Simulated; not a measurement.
# Rh6KAs4, r2SCAN with spin-orbit coupling: a self-consistent calculation at fixed positions

Program: an electronic-structure code (development build), plane waves with its own PAW datasets. The cell is a known structure type with other elements put in, at an estimated volume. It was generated, and needn't be a real material.

## Input

Lengths are in Å, energies in eV and positions fractional. Keys for the starting density, mixing and convergence are left out.

```yaml
crystal:
  lattice:
    - [7.329373, 0.0, 0.0]
    - [-3.664686, 6.347424, 0.0]
    - [0.0, 0.0, 3.821941]
  atoms:
    - { symbol: Rh, position: [0.535, 0.465, 0.0] }
    - { symbol: Rh, position: [0.93, 0.465, 0.0] }
    - { symbol: Rh, position: [0.535, 0.07, 0.0] }
    - { symbol: K, position: [0.0, 0.0, 0.0] }
    - { symbol: As, position: [0.812, 0.188, 0.5] }
    - { symbol: As, position: [0.376, 0.188, 0.5] }
    - { symbol: As, position: [0.812, 0.624, 0.5] }
    - { symbol: As, position: [0.3333, 0.6667, 0.0] }
    - { symbol: Rh, position: [0.2002, 0.7998, 0.5] }
    - { symbol: Rh, position: [0.5996, 0.7998, 0.5] }
    - { symbol: Rh, position: [0.2002, 0.4004, 0.5] }
kpoints:
  mp_grid: { grid: [3, 3, 5], shift: [0.0, 0.0, 0.0] }
magnetization:
  noncollinear: true
  spin_orbit: true
scf:
  occupations: { method: cold, width: 0.0161 }
hamiltonian:
  pseudopotentials: { kind: paw_fr }
  xc: r2scan
basis:
  ecutwfc: 500
```

## Result

- Free energy: -59444.1124 eV per cell, -5404.0102 eV per atom (its zero depends on the PAW datasets)
- Energy extrapolated to zero smearing: -59444.1117 eV per cell
- Valence electrons: 171
- k-points at the start of the run: 12
- Spin: spinor wavefunctions, with every site's spin moment under 0.01 μB

Electrons near each atom are the smooth valence density's integral over a sphere (radii in Å: Rh 1.40, K 1.40, As 1.40). The spheres may overlap, only waves up to 11 Å⁻¹ are summed, and the values aren't ionic charges.

| Atom | Electrons |
|---|---|
| Rh 1 | 16.33 |
| Rh 2 | 16.33 |
| Rh 3 | 16.33 |
| K 4 | 8.04 |
| As 5 | 14.32 |
| As 6 | 14.32 |
| As 7 | 14.32 |
| As 8 | 14.53 |
| Rh 9 | 16.41 |
| Rh 10 | 16.40 |
| Rh 11 | 16.40 |

Long-wave Fourier components of the smooth valence density, as its integral over the cell times exp(-iG·r), in electrons:

| h k l | d, Å | Re | Im |
|---|---|---|---|
| 0 1 0 | 6.347 | -17.3 | 3.11 |
| 1 0 0 | 6.347 | -17.3 | -3.11 |
| 1 -1 0 | 6.347 | -17.3 | 3.11 |
| 0 0 1 | 3.822 | -16.9 | 0.00 |
| 1 1 0 | 3.665 | -7.09 | 0.00 |
| 1 -2 0 | 3.665 | -7.09 | 0.01 |
| 2 -1 0 | 3.665 | -7.09 | 0.01 |
| 0 1 1 | 3.274 | -10.2 | -3.76 |
| 0 1 -1 | 3.274 | -10.2 | -3.76 |
| 1 0 1 | 3.274 | -10.2 | 3.76 |
| 1 0 -1 | 3.274 | -10.2 | 3.76 |
| 1 -1 1 | 3.274 | -10.2 | -3.76 |
| 1 -1 -1 | 3.274 | -10.2 | -3.76 |
| 0 2 0 | 3.174 | -1.81 | -9.18 |

This state isn't known to be the ground state.
